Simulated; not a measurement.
# Si2SmAg2, PBE: a self-consistent calculation at fixed positions

Program: an electronic-structure code (development build), plane waves with its own PAW datasets. The cell is strained, with displaced atoms. It was generated, and needn't be a real material.

## Input

Lengths are in Å, energies in eV and positions fractional. Keys for the starting density, mixing and convergence are left out.

```yaml
crystal:
  lattice:
    - [-0.014337, 4.328073, 0.023781]
    - [4.172263, -0.014337, -0.033725]
    - [2.122201, 2.126379, -5.383082]
  atoms:
    - { symbol: Si, position: [0.376411, 0.36963, 0.248153] }
    - { symbol: Si, position: [0.638181, 0.618255, 0.745279] }
    - { symbol: Sm, position: [0.988878, 0.023209, 0.982408] }
    - { symbol: Ag, position: [0.782765, 0.233929, 0.497874] }
    - { symbol: Ag, position: [0.244618, 0.712833, 0.523097] }
kpoints:
  mp_grid: { grid: [5, 5, 4], shift: [0.0, 0.0, 0.0] }
magnetization:
  spin_polarized: false
scf:
  occupations: { method: fermi_dirac }
  lower_state_search: "off"
hamiltonian:
  pseudopotentials: { kind: paw }
  xc: pbe
basis:
  ecutwfc: 420
```

## Result

- Free energy: -24694.1158 eV per cell, -4938.8232 eV per atom (its zero depends on the PAW datasets)
- Energy extrapolated to zero smearing: -24693.7006 eV per cell
- Valence electrons: 62
- k-points at the start of the run: 51
- Spin: not polarised

Electrons near each atom are the smooth valence density's integral over a sphere (radii in Å: Si 1.40, Sm 1.40, Ag 1.40). The spheres may overlap, only waves up to 11 Å⁻¹ are summed, and the values aren't ionic charges.

| Atom | Electrons |
|---|---|
| Si 1 | 3.35 |
| Si 2 | 3.50 |
| Sm 3 | 13.64 |
| Ag 4 | 18.35 |
| Ag 5 | 18.35 |

Long-wave Fourier components of the smooth valence density, as the integral over the cell of the density times exp(-iG·r), in electrons:

| h k l | d, Å | Re | Im |
|---|---|---|---|
| 0 0 1 | 5.377 | -20.2 | 3.59 |
| 1 0 0 | 4.030 | 11.8 | 0.60 |
| 1 0 1 | 4.000 | 6.64 | 2.24 |
| 0 1 1 | 3.911 | 7.69 | -0.59 |
| 0 1 0 | 3.869 | 5.95 | -2.00 |
| 1 -1 0 | 3.014 | -13.9 | 8.03 |
| 1 1 1 | 2.994 | -14.4 | -0.06 |
| 1 0 -1 | 2.776 | 4.51 | -0.31 |
| 1 0 2 | 2.746 | 7.76 | 2.47 |
| 0 1 2 | 2.741 | 11.2 | 0.76 |
| 0 1 -1 | 2.698 | 11.8 | -1.17 |
| 0 0 2 | 2.689 | 28.6 | -1.36 |
| 1 -1 -1 | 2.651 | 29.7 | -3.43 |
| 1 1 2 | 2.620 | 29.9 | -0.05 |

This state isn't known to be the ground state. Spin polarisation was switched off, and a magnetic state may lie much lower.
